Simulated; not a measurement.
# Sr4Se4O12S, r2SCAN: a self-consistent calculation at fixed positions

Program: an electronic-structure code (development build), plane waves with its own PAW datasets. The cell is a crystal's, with a point defect. It was generated, and needn't be a real material.

## Input

Lengths are in Å, energies in eV and positions fractional. Keys for the starting density, mixing and convergence are left out.

```yaml
crystal:
  lattice:
    - [6.733275, -0.00205, -0.130401]
    - [-1.452814, 5.903937, 4.487543]
    - [-1.449398, -5.737811, 4.274645]
  atoms:
    - { symbol: Sr, position: [0.718295, 0.307663, 0.065947] }
    - { symbol: Sr, position: [0.70779, 0.81305, 0.555716] }
    - { symbol: Sr, position: [0.299804, 0.213975, 0.44638] }
    - { symbol: Sr, position: [0.303408, 0.70587, 0.953054] }
    - { symbol: Se, position: [0.166457, 0.650169, 0.392656] }
    - { symbol: Se, position: [0.152634, 0.140432, 0.900063] }
    - { symbol: Se, position: [0.834176, 0.841567, 0.090168] }
    - { symbol: Se, position: [0.848036, 0.355125, 0.611939] }
    - { symbol: O, position: [0.106253, 0.454839, 0.218404] }
    - { symbol: O, position: [0.114682, 0.974987, 0.715577] }
    - { symbol: O, position: [0.891554, 0.040342, 0.293295] }
    - { symbol: O, position: [0.891696, 0.524492, 0.77793] }
    - { symbol: O, position: [0.320153, 0.825952, 0.340694] }
    - { symbol: O, position: [0.307293, 0.318235, 0.841794] }
    - { symbol: O, position: [0.676128, 0.396812, 0.410385] }
    - { symbol: O, position: [0.678119, 0.89706, 0.927112] }
    - { symbol: O, position: [0.664056, 0.662199, 0.140545] }
    - { symbol: O, position: [0.659278, 0.161779, 0.623095] }
    - { symbol: O, position: [0.308704, 0.08965, 0.067512] }
    - { symbol: O, position: [0.333089, 0.596174, 0.577189] }
    - { symbol: S, position: [0.38697, 0.394321, 0.160876] }
kpoints:
  mp_grid: { grid: [3, 3, 3], shift: [0.0, 0.5, 0.0] }
magnetization:
  spin_polarized: false
scf:
  occupations: { method: gaussian, width: 0.2713 }
  lower_state_search: "off"
hamiltonian:
  pseudopotentials: { kind: paw }
  xc: r2scan
total_charge: 2
basis:
  ecutwfc: 500
```

## Result

- Free energy: -43875.4967 eV per cell, -2089.3094 eV per atom (its zero depends on the PAW datasets)
- Energy extrapolated to zero smearing: -43875.3384 eV per cell
- Valence electrons: 180
- k-points at the start of the run: 14
- Spin: not polarised

Electrons near each atom are the smooth valence density's integral over a sphere (radii in Å: Sr 1.40, Se 1.40, O 0.95, S 1.32). The spheres may overlap, only waves up to 11 Å⁻¹ are summed, and the values aren't ionic charges.

| Atom | Electrons |
|---|---|
| Sr 1 | 7.99 |
| Sr 2 | 7.89 |
| Sr 3 | 7.95 |
| Sr 4 | 7.91 |
| Se 5 | 17.02 |
| Se 6 | 17.94 |
| Se 7 | 16.83 |
| Se 8 | 17.33 |
| O 9 | 5.83 |
| O 10 | 5.94 |
| O 11 | 5.66 |
| O 12 | 6.06 |
| O 13 | 5.75 |
| O 14 | 5.70 |
| O 15 | 5.66 |
| O 16 | 5.86 |
| O 17 | 5.70 |
| O 18 | 5.68 |
| O 19 | 5.86 |
| O 20 | 5.70 |
| S 21 | 5.20 |

Long-wave Fourier components of the smooth valence density, as its integral over the cell times exp(-iG·r), in electrons:

| h k l | d, Å | Re | Im |
|---|---|---|---|
| 0 1 0 | 7.096 | -3.84 | -3.24 |
| 0 0 1 | 6.846 | 3.34 | -4.62 |
| 1 0 0 | 6.351 | 15.5 | -3.52 |
| 0 1 -1 | 5.818 | 1.21 | -3.62 |
| 1 -1 0 | 5.511 | 5.03 | 2.43 |
| 1 0 -1 | 5.442 | 2.65 | -5.50 |
| 0 1 1 | 4.350 | 38.1 | 6.01 |
| 1 -1 -1 | 4.322 | 32.5 | 0.24 |
| 1 1 -1 | 4.315 | -39.3 | 0.45 |
| 1 -1 1 | 4.265 | 38.6 | -2.34 |
| 1 1 0 | 4.211 | 0.40 | -0.24 |
| 1 0 1 | 4.135 | -2.07 | 3.51 |
| 0 2 -1 | 3.593 | -2.55 | -0.77 |
| 0 2 0 | 3.548 | -16.6 | 4.28 |

This state isn't known to be the ground state.
